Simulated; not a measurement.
# ZrC, PBE0: a self-consistent calculation at fixed positions

Program: an electronic-structure code (development build), plane waves with its own PAW datasets. The cell matches entry 9008777 of the Crystallography Open Database, at 1.028 times its volume per atom.

## Input

Lengths are in Å, energies in eV and positions fractional. Keys for the starting density, mixing and convergence are left out.

```yaml
crystal:
  lattice:
    - [0.0, 2.3631445, 2.3631445]
    - [2.3631445, 0.0, 2.3631445]
    - [2.3631445, 2.3631445, 0.0]
  atoms:
    - { symbol: Zr, position: [0.0, 0.0, 0.0] }
    - { symbol: C, position: [0.5, 0.5, 0.5] }
kpoints:
  mp_grid: { grid: [4, 4, 4], shift: [0, 0, 0] }
magnetization:
  spin_polarized: false
scf:
  occupations: { method: fermi_dirac, width: 0.0324 }
hamiltonian:
  pseudopotentials: { kind: paw }
  xc: pbe0
basis:
  ecutwfc: 420
```

## Result

The hybrid ran on the mesh above. Its free energy and density were then corrected to a 7×7×7 mesh, by adding the change that a PBE run showed between the two meshes.

- Free energy: -4438.6171 eV per cell, -2219.3085 eV per atom (its zero depends on the PAW datasets)
- Valence electrons: 16
- k-points at the start of the run: 8
- Spin: not polarised

Electrons near each atom are the smooth valence density's integral over a sphere (radii in Å: Zr 1.40, C 1.06). The spheres may overlap, only waves up to 11 Å⁻¹ are summed, and the values aren't ionic charges.

| Atom | Electrons |
|---|---|
| Zr 1 | 10.17 |
| C 2 | 3.82 |

Long-wave Fourier components of the smooth valence density, as its integral over the cell times exp(-iG·r), in electrons:

| h k l | d, Å | Re | Im |
|---|---|---|---|
| 0 0 1 | 2.729 | 3.06 | 0.00 |
| 0 1 0 | 2.729 | 3.06 | 0.00 |
| 1 0 0 | 2.729 | 3.06 | 0.00 |
| 1 1 1 | 2.729 | 3.06 | 0.00 |
| 0 1 1 | 2.363 | 5.96 | 0.00 |
| 1 0 1 | 2.363 | 5.96 | 0.00 |
| 1 1 0 | 2.363 | 5.96 | 0.00 |
| 0 1 -1 | 1.671 | 2.68 | 0.00 |
| 1 0 -1 | 1.671 | 2.68 | 0.00 |
| 1 1 2 | 1.671 | 2.68 | 0.00 |
| 1 2 1 | 1.671 | 2.68 | 0.00 |
| 1 -1 0 | 1.671 | 2.68 | 0.00 |
| 2 1 1 | 1.671 | 2.68 | 0.00 |
| 0 1 2 | 1.425 | 0.89 | 0.00 |

This state isn't known to be the ground state.
